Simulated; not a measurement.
# Cs2FeF6Na, a composed functional: a self-consistent calculation at fixed positions

Program: an electronic-structure code (development build), plane waves with its own PAW datasets. The cell is strained, with displaced atoms. It was generated, and needn't be a real material.

## Input

Lengths are in Å, energies in eV and positions fractional. Keys for the starting density, mixing and convergence are left out.

```yaml
crystal:
  lattice:
    - [-0.138772, 4.230322, 4.183795]
    - [4.195374, -0.184017, 4.22904]
    - [4.170356, 4.250548, -0.158998]
  atoms:
    - { symbol: Cs, position: [0.246733, 0.236461, 0.254523] }
    - { symbol: Cs, position: [0.748354, 0.728556, 0.754737] }
    - { symbol: Fe, position: [0.995528, 0.999393, 0.977912] }
    - { symbol: F, position: [0.792842, 0.208911, 0.227413] }
    - { symbol: F, position: [0.21193, 0.791203, 0.222047] }
    - { symbol: F, position: [0.230588, 0.766229, 0.769901] }
    - { symbol: F, position: [0.750803, 0.223987, 0.801922] }
    - { symbol: F, position: [0.218387, 0.251378, 0.770945] }
    - { symbol: F, position: [0.758147, 0.788042, 0.207603] }
    - { symbol: Na, position: [0.528807, 0.473683, 0.459865] }
kpoints:
  mp_grid: { grid: [4, 4, 4], shift: [0.5, 0.0, 0.0] }
magnetization:
  spin_polarized: false
scf:
  occupations: { method: fermi_dirac }
  lower_state_search: "off"
hamiltonian:
  pseudopotentials: { kind: paw }
  xc: { exchange: b88, correlation: lyp }
basis:
  ecutwfc: 420
```

## Result

- Free energy: -22229.5281 eV per cell, -2222.9528 eV per atom (its zero depends on the PAW datasets)
- Energy extrapolated to zero smearing: -22229.3948 eV per cell
- Valence electrons: 85
- k-points at the start of the run: 32
- Spin: not polarised

Electrons near each atom are the smooth valence density's integral over a sphere (radii in Å: Cs 1.40, Fe 1.40, F 0.96, Na 1.40). The spheres may overlap, only waves up to 11 Å⁻¹ are summed, and the values aren't ionic charges.

| Atom | Electrons |
|---|---|
| Cs 1 | 6.74 |
| Cs 2 | 6.73 |
| Fe 3 | 16.34 |
| F 4 | 6.71 |
| F 5 | 6.69 |
| F 6 | 6.70 |
| F 7 | 6.72 |
| F 8 | 6.68 |
| F 9 | 6.70 |
| Na 10 | 8.37 |

Long-wave Fourier components of the smooth valence density, as the integral over the cell of the density times exp(-iG·r), in electrons:

| h k l | d, Å | Re | Im |
|---|---|---|---|
| 0 1 0 | 5.047 | 12.3 | -1.39 |
| 0 0 1 | 5.010 | 13.6 | -0.13 |
| 1 0 0 | 4.981 | 11.8 | 1.85 |
| 1 1 1 | 4.768 | 10.2 | 0.46 |
| 1 0 1 | 4.326 | 23.4 | 3.31 |
| 1 1 0 | 4.281 | 23.3 | 0.58 |
| 0 1 1 | 4.249 | 22.7 | 0.79 |
| 0 1 -1 | 3.119 | 15.1 | 1.31 |
| 1 -1 0 | 3.092 | 14.3 | -0.57 |
| 1 0 -1 | 3.059 | 13.3 | -0.88 |
| 1 2 1 | 2.974 | 12.6 | 5.37 |
| 1 1 2 | 2.974 | 12.5 | 8.42 |
| 2 1 1 | 2.972 | 13.1 | 0.43 |
| 1 -1 1 | 2.659 | 2.82 | 1.96 |

This state isn't known to be the ground state. Spin polarisation was switched off, and a magnetic state may lie much lower.
